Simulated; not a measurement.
# Sr2Tl4, RPBE: a self-consistent calculation at fixed positions

Program: an electronic-structure code (development build), plane waves with its own PAW datasets. The cell is a known structure type with other elements put in, then strained and with its atoms displaced. It was generated, and needn't be a real material.

## Input

Lengths are in Å, energies in eV and positions fractional. Keys for the starting density, mixing and convergence are left out.

```yaml
crystal:
  lattice:
    - [-2.646516, 4.240279, 4.540378]
    - [5.285066, -0.004549, -0.0004]
    - [2.639235, 4.238556, -4.543015]
  atoms:
    - { symbol: Sr, position: [0.302114, 0.062732, 0.196605] }
    - { symbol: Sr, position: [0.703281, 0.955053, 0.820547] }
    - { symbol: Tl, position: [0.910072, 0.350077, 0.213701] }
    - { symbol: Tl, position: [0.299342, 0.360001, 0.596981] }
    - { symbol: Tl, position: [0.116008, 0.665148, 0.816052] }
    - { symbol: Tl, position: [0.745404, 0.678161, 0.384551] }
kpoints:
  mp_grid: { grid: [3, 4, 3], shift: [0.0, 0.5, 0.5] }
magnetization:
  spin_polarized: false
scf:
  occupations: { method: gaussian, width: 0.1864 }
  lower_state_search: "off"
hamiltonian:
  pseudopotentials: { kind: paw }
  xc: rpbe
basis:
  ecutwfc: 420
```

## Result

- Free energy: -52939.9043 eV per cell, -8823.3174 eV per atom (its zero depends on the PAW datasets)
- Energy extrapolated to zero smearing: -52939.8785 eV per cell
- Valence electrons: 72
- k-points at the start of the run: 18
- Spin: not polarised

Electrons near each atom are the smooth valence density's integral over a sphere (radii in Å: Sr 1.40, Tl 1.40). The spheres may overlap, only waves up to 11 Å⁻¹ are summed, and the values aren't ionic charges.

| Atom | Electrons |
|---|---|
| Sr 1 | 7.98 |
| Sr 2 | 7.97 |
| Tl 3 | 11.34 |
| Tl 4 | 11.28 |
| Tl 5 | 11.32 |
| Tl 6 | 11.30 |

Long-wave Fourier components of the smooth valence density, as its integral over the cell times exp(-iG·r), in electrons:

| h k l | d, Å | Re | Im |
|---|---|---|---|
| 0 0 1 | 6.200 | -4.36 | -1.97 |
| 1 0 0 | 6.196 | 9.05 | -0.86 |
| 1 -1 -1 | 4.568 | -8.86 | 1.19 |
| 0 1 0 | 4.568 | -8.51 | 1.07 |
| 1 0 -1 | 4.542 | -5.08 | 2.13 |
| 1 -1 0 | 4.489 | -0.01 | 0.26 |
| 0 1 1 | 4.482 | 0.44 | 1.40 |
| 1 0 1 | 4.239 | 16.1 | -2.90 |
| 0 1 -1 | 3.193 | 14.3 | 0.66 |
| 2 -1 -1 | 3.192 | -17.6 | 2.04 |
| 1 -1 -2 | 3.191 | 12.3 | 2.55 |
| 1 1 0 | 3.189 | -15.4 | 3.09 |
| 1 -1 1 | 3.110 | -22.2 | -0.43 |
| 2 -1 0 | 3.109 | -19.4 | 0.84 |

This state isn't known to be the ground state.
